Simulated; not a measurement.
# Co2As2, PBE: a self-consistent calculation at fixed positions

Program: an electronic-structure code (development build), plane waves with its own PAW datasets. The cell is a known structure type with other elements put in, at an estimated volume. It was generated, and needn't be a real material.

## Input

Lengths are in Å, energies in eV and positions fractional. Keys for the starting density, mixing and convergence are left out.

```yaml
crystal:
  lattice:
    - [1.820448, 3.153105, 0.0]
    - [-1.820448, 3.153105, 0.0]
    - [0.0, 0.0, 4.885921]
  atoms:
    - { symbol: Co, position: [0.0, 0.0, 0.0] }
    - { symbol: Co, position: [0.0, 0.0, 0.5] }
    - { symbol: As, position: [0.33333, 0.33334, 0.25] }
    - { symbol: As, position: [0.66666, 0.66667, 0.75] }
kpoints:
  mp_grid: { grid: [6, 6, 4], shift: [0.0, 0.0, 0.0] }
magnetization:
  spin_polarized: false
scf:
  occupations: { method: fermi_dirac }
  lower_state_search: "off"
hamiltonian:
  pseudopotentials: { kind: paw }
  xc: pbe
basis:
  ecutwfc: 420
```

## Result

- Free energy: -19965.5657 eV per cell, -4991.3914 eV per atom (its zero depends on the PAW datasets)
- Energy extrapolated to zero smearing: -19965.5141 eV per cell
- Valence electrons: 64
- k-points at the start of the run: 21
- Spin: not polarised

Electrons near each atom are the smooth valence density's integral over a sphere (radii in Å: Co 1.39, As 1.40). The spheres may overlap, only waves up to 11 Å⁻¹ are summed, and the values aren't ionic charges.

| Atom | Electrons |
|---|---|
| Co 1 | 17.16 |
| Co 2 | 17.16 |
| As 3 | 14.33 |
| As 4 | 14.33 |

Long-wave Fourier components of the smooth valence density, as the integral over the cell of the density times exp(-iG·r), in electrons:

| h k l | d, Å | Re | Im |
|---|---|---|---|
| 1 1 0 | 3.153 | 15.5 | 0.00 |
| 0 1 0 | 3.153 | 15.5 | 0.00 |
| 1 0 0 | 3.153 | 15.5 | 0.00 |
| 0 1 1 | 2.649 | -15.9 | 0.00 |
| 0 1 -1 | 2.649 | 15.9 | 0.00 |
| 1 0 1 | 2.649 | -15.9 | 0.00 |
| 1 0 -1 | 2.649 | 15.9 | 0.00 |
| 1 1 1 | 2.649 | 15.9 | 0.00 |
| 1 1 -1 | 2.649 | -15.9 | 0.00 |
| 0 0 2 | 2.443 | 5.13 | 0.00 |
| 1 1 2 | 1.931 | 25.4 | 0.00 |
| 1 1 -2 | 1.931 | 25.4 | 0.00 |
| 0 1 2 | 1.931 | 25.4 | 0.00 |
| 0 1 -2 | 1.931 | 25.4 | 0.00 |

This state isn't known to be the ground state. Spin polarisation was switched off, and a magnetic state may lie much lower.
